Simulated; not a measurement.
# Sb2KCsMn2, a composed functional: a self-consistent calculation at fixed positions

Program: an electronic-structure code (development build), plane waves with its own PAW datasets. The cell is a crystal's, with a point defect. It was generated, and needn't be a real material.

## Input

Lengths are in Å, energies in eV and positions fractional. Keys for the starting density, mixing and convergence are left out.

```yaml
crystal:
  lattice:
    - [4.809753, 0.007183, 0.095723]
    - [0.007183, 4.85008, 0.090681]
    - [0.171193, 0.162175, 8.447088]
  atoms:
    - { symbol: Sb, position: [0.993316, 0.496365, 0.172865] }
    - { symbol: Sb, position: [0.487674, 0.001295, 0.821086] }
    - { symbol: K, position: [0.014045, 0.516333, 0.655555] }
    - { symbol: Cs, position: [0.504512, 0.986112, 0.361813] }
    - { symbol: Mn, position: [0.009184, 0.024676, 0.993484], spin: 4.5 }
    - { symbol: Mn, position: [0.494905, 0.52082, 0.002533], spin: -4.5 }
kpoints:
  mp_grid: { grid: [4, 4, 2], shift: [0, 0, 0] }
magnetization:
  spin_polarized: true
scf:
  occupations: { method: fermi_dirac }
hamiltonian:
  pseudopotentials: { kind: paw }
  xc: { preset: r2scan0, exx: 0.086 }
basis:
  ecutwfc: 500
```

## Result

- Free energy: -28036.9917 eV per cell, -4672.8320 eV per atom (its zero depends on the PAW datasets)
- Energy extrapolated to zero smearing: -28036.9917 eV per cell
- Valence electrons: 78
- k-points at the start of the run: 20
- Spin: collinear
- Total spin moment of the cell: about 0.0 μB

Electrons near each atom are the smooth valence density's integral over a sphere (radii in Å: Sb 1.40, K 1.40, Cs 1.40, Mn 1.40). The spheres may overlap, only waves up to 11 Å⁻¹ are summed, and the values aren't ionic charges. The spin moments are the program's own, from other spheres that don't overlap.

| Atom | Electrons | Spin moment, μB |
|---|---|---|
| Sb 1 | 13.26 | 0.00 |
| Sb 2 | 13.26 | 0.00 |
| K 3 | 7.83 | 0.00 |
| Cs 4 | 6.71 | 0.00 |
| Mn 5 | 13.88 | 4.35 |
| Mn 6 | 13.88 | -4.38 |

Long-wave Fourier components of the smooth valence density, as its integral over the cell times exp(-iG·r), in electrons:

| h k l | d, Å | Re | Im |
|---|---|---|---|
| 0 0 1 | 8.438 | 31.4 | 1.50 |
| 0 1 0 | 4.847 | -1.21 | 0.50 |
| 1 0 0 | 4.807 | 1.18 | -2.00 |
| 0 1 1 | 4.274 | -0.36 | 10.9 |
| 1 0 1 | 4.250 | 1.86 | -11.6 |
| 0 0 2 | 4.219 | 7.26 | -0.94 |
| 0 1 -1 | 4.136 | 0.21 | -12.9 |
| 1 0 -1 | 4.106 | -1.80 | 9.38 |
| 1 1 0 | 3.416 | -7.27 | -3.95 |
| 1 -1 0 | 3.410 | -7.23 | 2.18 |
| 0 1 2 | 3.244 | 1.07 | 24.4 |
| 1 0 2 | 3.236 | -0.53 | -22.8 |
| 1 1 1 | 3.229 | 17.0 | -5.98 |
| 1 -1 1 | 3.164 | 18.7 | 0.41 |

This state isn't known to be the ground state.
